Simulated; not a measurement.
# Tm4Se4, r2SCAN: a self-consistent calculation at fixed positions

Program: an electronic-structure code (development build), plane waves with its own PAW datasets. The cell is strained, with displaced atoms. It was generated, and needn't be a real material.

## Input

Lengths are in Å, energies in eV and positions fractional. Keys for the starting density, mixing and convergence are left out.

```yaml
crystal:
  lattice:
    - [-5.491519, 0.066072, 0.009757]
    - [-0.009757, 0.041016, 5.560549]
    - [-2.81671, 5.495112, 2.82617]
  atoms:
    - { symbol: Tm, position: [0.23748, 0.202872, 0.527709] }
    - { symbol: Tm, position: [0.728227, 0.727626, 0.503024] }
    - { symbol: Tm, position: [0.023716, 0.543778, 0.979176] }
    - { symbol: Tm, position: [0.501211, 0.983282, 0.982939] }
    - { symbol: Se, position: [0.007438, 0.960328, 0.015783] }
    - { symbol: Se, position: [0.50357, 0.48154, 0.006174] }
    - { symbol: Se, position: [0.266379, 0.745418, 0.482871] }
    - { symbol: Se, position: [0.736438, 0.239696, 0.501976] }
kpoints:
  mp_grid: { grid: [4, 4, 4], shift: [0.5, 0.0, 0.5] }
magnetization:
  spin_polarized: false
scf:
  occupations: { method: fermi_dirac }
  lower_state_search: standard
hamiltonian:
  pseudopotentials: { kind: paw }
  xc: r2scan
basis:
  ecutwfc: 500
```

## Result

- Free energy: -73616.2061 eV per cell, -9202.0258 eV per atom (its zero depends on the PAW datasets)
- Energy extrapolated to zero smearing: -73615.6467 eV per cell
- Valence electrons: 156
- k-points at the start of the run: 32
- Spin: not polarised

Electrons near each atom are the smooth valence density's integral over a sphere (radii in Å: Tm 1.40, Se 1.40). The spheres may overlap, only waves up to 11 Å⁻¹ are summed, and the values aren't ionic charges.

| Atom | Electrons |
|---|---|
| Tm 1 | 21.09 |
| Tm 2 | 21.13 |
| Tm 3 | 21.16 |
| Tm 4 | 21.14 |
| Se 5 | 15.57 |
| Se 6 | 15.36 |
| Se 7 | 15.44 |
| Se 8 | 15.43 |

Long-wave Fourier components of the smooth valence density, as the integral over the cell of the density times exp(-iG·r), in electrons:

| h k l | d, Å | Re | Im |
|---|---|---|---|
| 0 0 1 | 5.440 | 0.03 | 5.35 |
| 0 1 1 | 4.981 | 0.79 | 8.07 |
| 1 0 1 | 4.950 | 5.08 | -3.39 |
| 0 1 0 | 4.921 | 3.75 | 9.87 |
| 1 0 0 | 4.855 | -3.95 | -3.18 |
| 1 1 1 | 3.913 | 0.23 | 9.62 |
| 1 -1 0 | 3.900 | -0.74 | -8.27 |
| 1 1 2 | 3.219 | -18.6 | -3.46 |
| 1 -1 1 | 3.180 | -19.1 | -4.06 |
| 1 -1 -1 | 3.160 | -20.0 | -1.59 |
| 1 1 0 | 3.136 | -16.9 | -1.11 |
| 1 0 2 | 3.060 | -5.31 | -2.54 |
| 0 1 2 | 3.058 | -5.55 | 5.03 |
| 0 1 -1 | 3.017 | -5.64 | 6.81 |

This state isn't known to be the ground state. Spin polarisation was switched off, and a magnetic state may lie much lower.
